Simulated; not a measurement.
# Li4Sn2Cu2, a composed functional: a self-consistent calculation at fixed positions

Program: an electronic-structure code (development build), plane waves with its own PAW datasets. The cell is strained, with displaced atoms. It was generated, and needn't be a real material.

## Input

Lengths are in Å, energies in eV and positions fractional. Keys for the starting density, mixing and convergence are left out.

```yaml
crystal:
  lattice:
    - [-3.042516, 6.167757, 2.854262]
    - [3.027066, -0.098908, 3.036628]
    - [2.978194, 3.076735, -0.050035]
  atoms:
    - { symbol: Li, position: [0.27006, 0.744658, 0.518263] }
    - { symbol: Li, position: [0.728854, 0.262962, 0.480711] }
    - { symbol: Sn, position: [0.98432, 0.943036, 0.002021] }
    - { symbol: Sn, position: [0.531634, 0.543066, 0.92553] }
    - { symbol: Cu, position: [0.358923, 0.174524, 0.645446] }
    - { symbol: Cu, position: [0.892257, 0.620083, 0.737572] }
    - { symbol: Li, position: [0.119487, 0.360981, 0.302885] }
    - { symbol: Li, position: [0.644631, 0.89988, 0.177327] }
kpoints:
  mp_grid: { grid: [3, 5, 5], shift: [0.5, 0.0, 0.5] }
magnetization:
  spin_polarized: false
scf:
  occupations: { method: fermi_dirac }
  lower_state_search: "off"
hamiltonian:
  pseudopotentials: { kind: paw }
  xc: { exchange: { rpbe: 0.51, rpw86: 0.49 }, correlation: pbe }
basis:
  ecutwfc: 420
```

## Result

- Free energy: -26212.7726 eV per cell, -3276.5966 eV per atom (its zero depends on the PAW datasets)
- Energy extrapolated to zero smearing: -26212.7373 eV per cell
- Valence electrons: 78
- k-points at the start of the run: 38
- Spin: not polarised

Electrons near each atom are the smooth valence density's integral over a sphere (radii in Å: Li 1.40, Sn 1.40, Cu 1.40). The spheres may overlap, only waves up to 11 Å⁻¹ are summed, and the values aren't ionic charges.

| Atom | Electrons |
|---|---|
| Li 1 | 3.01 |
| Li 2 | 3.02 |
| Sn 3 | 12.57 |
| Sn 4 | 12.49 |
| Cu 5 | 18.63 |
| Cu 6 | 18.83 |
| Li 7 | 3.03 |
| Li 8 | 3.23 |

Long-wave Fourier components of the smooth valence density, as the integral over the cell of the density times exp(-iG·r), in electrons:

| h k l | d, Å | Re | Im |
|---|---|---|---|
| 1 0 0 | 6.926 | 2.44 | 1.29 |
| 1 0 1 | 3.745 | 5.42 | 10.4 |
| 0 1 0 | 3.708 | -4.45 | 2.32 |
| 0 1 1 | 3.617 | -3.00 | 4.16 |
| 1 -1 0 | 3.603 | 18.6 | -27.6 |
| 0 0 1 | 3.527 | 2.97 | 28.1 |
| 2 0 0 | 3.463 | 13.3 | 24.5 |
| 1 1 1 | 3.453 | 20.2 | -21.4 |
| 2 0 1 | 3.102 | -7.79 | -6.88 |
| 1 1 0 | 3.014 | -14.1 | 4.29 |
| 1 -1 -1 | 3.006 | -12.7 | 1.89 |
| 2 -1 0 | 2.851 | -5.41 | -8.56 |
| 1 0 -1 | 2.761 | 5.30 | 8.89 |
| 2 1 1 | 2.742 | -4.36 | -2.56 |

This state isn't known to be the ground state.
